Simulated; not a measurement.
# Se2ScRb, r2SCAN: a self-consistent calculation at fixed positions

Program: an electronic-structure code (development build), plane waves with its own PAW datasets. The cell is a known structure type with other elements put in, at an estimated volume, with no exact symmetry. It was generated, and needn't be a real material.

## Input

Lengths are in Å, energies in eV and positions fractional. Keys for the starting density, mixing and convergence are left out.

```yaml
crystal:
  lattice:
    - [2.04141397, 3.56765858, -0.00694036]
    - [-2.05052648, 3.5729192, -0.00048447]
    - [-0.00901423, -2.38819487, 7.62632777]
  atoms:
    - { symbol: Se, position: [0.133366, 0.319257, 0.709539] }
    - { symbol: Se, position: [0.798123, 0.675992, 0.290519] }
    - { symbol: Sc, position: [0.547871, 0.525678, 0.501295] }
    - { symbol: Rb, position: [0.943291, 0.982707, 0.026479] }
kpoints:
  mp_grid: { grid: [5, 5, 3], shift: [0.0, 0.5, 0.0] }
magnetization:
  spin_polarized: false
scf:
  occupations: { method: methfessel_paxton, width: 0.0342 }
  lower_state_search: "off"
hamiltonian:
  pseudopotentials: { kind: paw }
  xc: r2scan
basis:
  ecutwfc: 500
```

## Result

- Free energy: -16381.1980 eV per cell, -4095.2995 eV per atom (its zero depends on the PAW datasets)
- Energy extrapolated to zero smearing: -16381.1980 eV per cell
- Valence electrons: 52
- k-points at the start of the run: 38
- Spin: not polarised

Electrons near each atom are the smooth valence density's integral over a sphere (radii in Å: Se 1.40, Sc 1.40, Rb 1.40). The spheres may overlap, only waves up to 11 Å⁻¹ are summed, and the values aren't ionic charges.

| Atom | Electrons |
|---|---|
| Se 1 | 15.14 |
| Se 2 | 15.17 |
| Sc 3 | 9.44 |
| Rb 4 | 7.53 |

Long-wave Fourier components of the smooth valence density, as its integral over the cell times exp(-iG·r), in electrons:

| h k l | d, Å | Re | Im |
|---|---|---|---|
| 0 0 1 | 7.624 | -9.72 | -1.19 |
| 0 0 2 | 3.812 | -9.51 | -1.86 |
| 1 1 -1 | 3.529 | 2.16 | 7.09 |
| 0 1 0 | 3.513 | -12.5 | 1.53 |
| 1 0 0 | 3.502 | 9.70 | 6.43 |
| 1 1 0 | 3.406 | -12.5 | -6.36 |
| 0 1 -1 | 3.392 | -6.58 | -0.01 |
| 1 0 -1 | 3.391 | -11.6 | -4.52 |
| 1 1 -2 | 3.031 | 28.0 | 4.88 |
| 0 1 1 | 3.021 | 32.1 | -0.97 |
| 1 0 1 | 3.009 | 25.3 | 2.26 |
| 1 1 1 | 2.812 | 4.85 | 5.42 |
| 1 0 -2 | 2.808 | -2.88 | 4.10 |
| 0 1 -2 | 2.804 | 14.7 | 2.73 |

This state isn't known to be the ground state.
